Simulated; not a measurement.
# Y4Hg4, r2SCAN +U: a self-consistent calculation at fixed positions

Program: an electronic-structure code (development build), plane waves with its own PAW datasets. The cell is strained, with displaced atoms. It was generated, and needn't be a real material.

## Input

Lengths are in Å, energies in eV and positions fractional. Keys for the starting density, mixing and convergence are left out.

```yaml
crystal:
  lattice:
    - [7.408614, 3.707165, 0.007032]
    - [0.018557, 7.377215, 0.01389]
    - [4.4e-05, 0.006945, 3.693684]
  atoms:
    - { symbol: "Y", position: [0.196892, 0.118704, 0.511827] }
    - { symbol: "Y", position: [0.273171, 0.588808, 0.494046] }
    - { symbol: "Y", position: [0.742096, 0.351882, 0.507969] }
    - { symbol: "Y", position: [0.743876, 0.9548, 0.551401] }
    - { symbol: Hg, position: [0.98503, 0.05416, 0.032431] }
    - { symbol: Hg, position: [0.985485, 0.530191, 0.000426] }
    - { symbol: Hg, position: [0.522386, 0.260789, 0.007791] }
    - { symbol: Hg, position: [0.56082, 0.673978, 0.982773] }
kpoints:
  mp_grid: { grid: [3, 3, 5], shift: [0.5, 0.5, 0.5] }
magnetization:
  spin_polarized: false
scf:
  occupations: { method: fermi_dirac, width: 0.033 }
  lower_state_search: "off"
hamiltonian:
  pseudopotentials: { kind: paw }
  xc: r2scan
  hubbard:
    projectors: all-electron-ortho-atomic
    sites: [{ species: Hg, l: d, u_eff: 7.18 }]
basis:
  ecutwfc: 500
```

## Result

- Free energy: -70749.7946 eV per cell, -8843.7243 eV per atom (its zero depends on the PAW datasets)
- Energy extrapolated to zero smearing: -70749.7814 eV per cell
- Valence electrons: 124
- k-points at the start of the run: 23
- Spin: not polarised

Electrons near each atom are the smooth valence density's integral over a sphere (radii in Å: Y 1.40, Hg 1.40). The spheres may overlap, only waves up to 11 Å⁻¹ are summed, and the values aren't ionic charges.

| Atom | Electrons |
|---|---|
| Y 1 | 8.86 |
| Y 2 | 8.77 |
| Y 3 | 9.10 |
| Y 4 | 8.91 |
| Hg 5 | 19.01 |
| Hg 6 | 18.68 |
| Hg 7 | 18.96 |
| Hg 8 | 18.74 |

Eigenvalues of the Hubbard occupation matrices (for one spin):

- Hg 5 5d: 0.98 0.98 0.98 0.99 0.99
- Hg 6 5d: 0.99 0.99 0.99 1.00 1.00
- Hg 7 5d: 0.98 0.98 0.99 0.99 0.99
- Hg 8 5d: 0.99 0.99 0.99 0.99 0.99

Long-wave Fourier components of the smooth valence density, as its integral over the cell times exp(-iG·r), in electrons:

| h k l | d, Å | Re | Im |
|---|---|---|---|
| 1 0 0 | 7.399 | 2.26 | 13.5 |
| 1 1 0 | 6.615 | 11.9 | -0.79 |
| 0 1 0 | 6.589 | -7.96 | -10.7 |
| 2 1 0 | 4.110 | -6.41 | -3.07 |
| 1 -1 0 | 4.091 | 9.36 | 2.34 |
| 2 0 0 | 3.700 | 29.3 | -12.1 |
| 0 0 1 | 3.694 | 32.6 | 0.47 |
| 1 2 0 | 3.689 | 30.8 | -9.70 |
| 2 2 0 | 3.308 | -7.77 | -5.18 |
| 1 0 1 | 3.305 | -1.85 | 5.77 |
| 1 0 -1 | 3.305 | 2.40 | 12.5 |
| 0 2 0 | 3.295 | 8.03 | -25.0 |
| 1 1 1 | 3.230 | -0.63 | -6.29 |
| 0 1 1 | 3.227 | -11.5 | -0.55 |

This state isn't known to be the ground state.
